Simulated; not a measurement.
# C4NOH5, r2SCAN: a self-consistent calculation at fixed positions

Program: an electronic-structure code (development build), plane waves with its own PAW datasets. The system is an isolated atom, molecule or cluster in a periodic box.

## Input

Lengths are in Å, energies in eV and positions fractional. Keys for the starting density, mixing and convergence are left out.

```yaml
crystal:
  lattice:
    - [15.945838, 0.0, 0.0]
    - [0.0, 14.104402, 0.0]
    - [0.0, 0.0, 16.925164]
  atoms:
    - { symbol: C, position: [0.579749182, 0.489803608, 0.590328936] }
    - { symbol: "N", position: [0.512386303, 0.545813576, 0.623785434] }
    - { symbol: C, position: [0.575920421, 0.443728398, 0.520539672] }
    - { symbol: C, position: [0.49345511, 0.453486357, 0.474273482] }
    - { symbol: C, position: [0.430464089, 0.457433624, 0.434946451] }
    - { symbol: O, position: [0.358488307, 0.46466679, 0.387464823] }
    - { symbol: H, position: [0.641511693, 0.48205175, 0.623728947] }
    - { symbol: H, position: [0.537436774, 0.594708337, 0.662254587] }
    - { symbol: H, position: [0.478606994, 0.498581457, 0.655357559] }
    - { symbol: H, position: [0.625431944, 0.405291663, 0.499167451] }
    - { symbol: H, position: [0.369090126, 0.433329413, 0.337745413] }
kpoints:
  mp_grid: { grid: [1, 1, 1], shift: [0.0, 0.0, 0.0] }
magnetization:
  spin_polarized: false
scf:
  occupations: { method: gaussian, width: 0.0469 }
  lower_state_search: "off"
hamiltonian:
  pseudopotentials: { kind: paw }
  xc: r2scan
basis:
  ecutwfc: 500
```

## Result

- Free energy: -2035.3736 eV per cell, -185.0340 eV per atom (its zero depends on the PAW datasets)
- Energy extrapolated to zero smearing: -2035.3736 eV per cell
- Valence electrons: 32
- k-points at the start of the run: 1
- Spin: not polarised

Electrons near each atom are the smooth valence density's integral over a sphere (radii in Å: C 1.06, N 1.02, O 0.95, H 0.66). The spheres may overlap, only waves up to 11 Å⁻¹ are summed, and the values aren't ionic charges.

| Atom | Electrons |
|---|---|
| C 1 | 4.61 |
| N 2 | 5.48 |
| C 3 | 4.60 |
| C 4 | 4.51 |
| C 5 | 4.67 |
| O 6 | 5.94 |
| H 7 | 0.82 |
| H 8 | 0.94 |
| H 9 | 0.97 |
| H 10 | 0.95 |
| H 11 | 1.05 |

Long-wave Fourier components of the smooth valence density, as its integral over the cell times exp(-iG·r), in electrons:

| h k l | d, Å | Re | Im |
|---|---|---|---|
| 0 0 1 | 16.925 | -26.2 | 1.50 |
| 1 0 0 | 15.946 | -27.0 | -1.58 |
| 0 1 0 | 14.104 | -30.0 | -4.09 |
| 1 0 1 | 11.606 | 15.9 | -1.94 |
| 1 0 -1 | 11.606 | 28.4 | 3.42 |
| 0 1 1 | 10.835 | 21.8 | 2.65 |
| 0 1 -1 | 10.835 | 27.2 | 5.39 |
| 1 1 0 | 10.565 | 24.5 | 4.61 |
| 1 -1 0 | 10.565 | 26.0 | -1.38 |
| 1 1 1 | 8.962 | -12.1 | -0.39 |
| 1 1 -1 | 8.962 | -28.5 | -7.48 |
| 1 -1 1 | 8.962 | -17.4 | 3.74 |
| 1 -1 -1 | 8.962 | -24.7 | 0.85 |
| 0 0 2 | 8.463 | 12.4 | -1.25 |

This state isn't known to be the ground state.
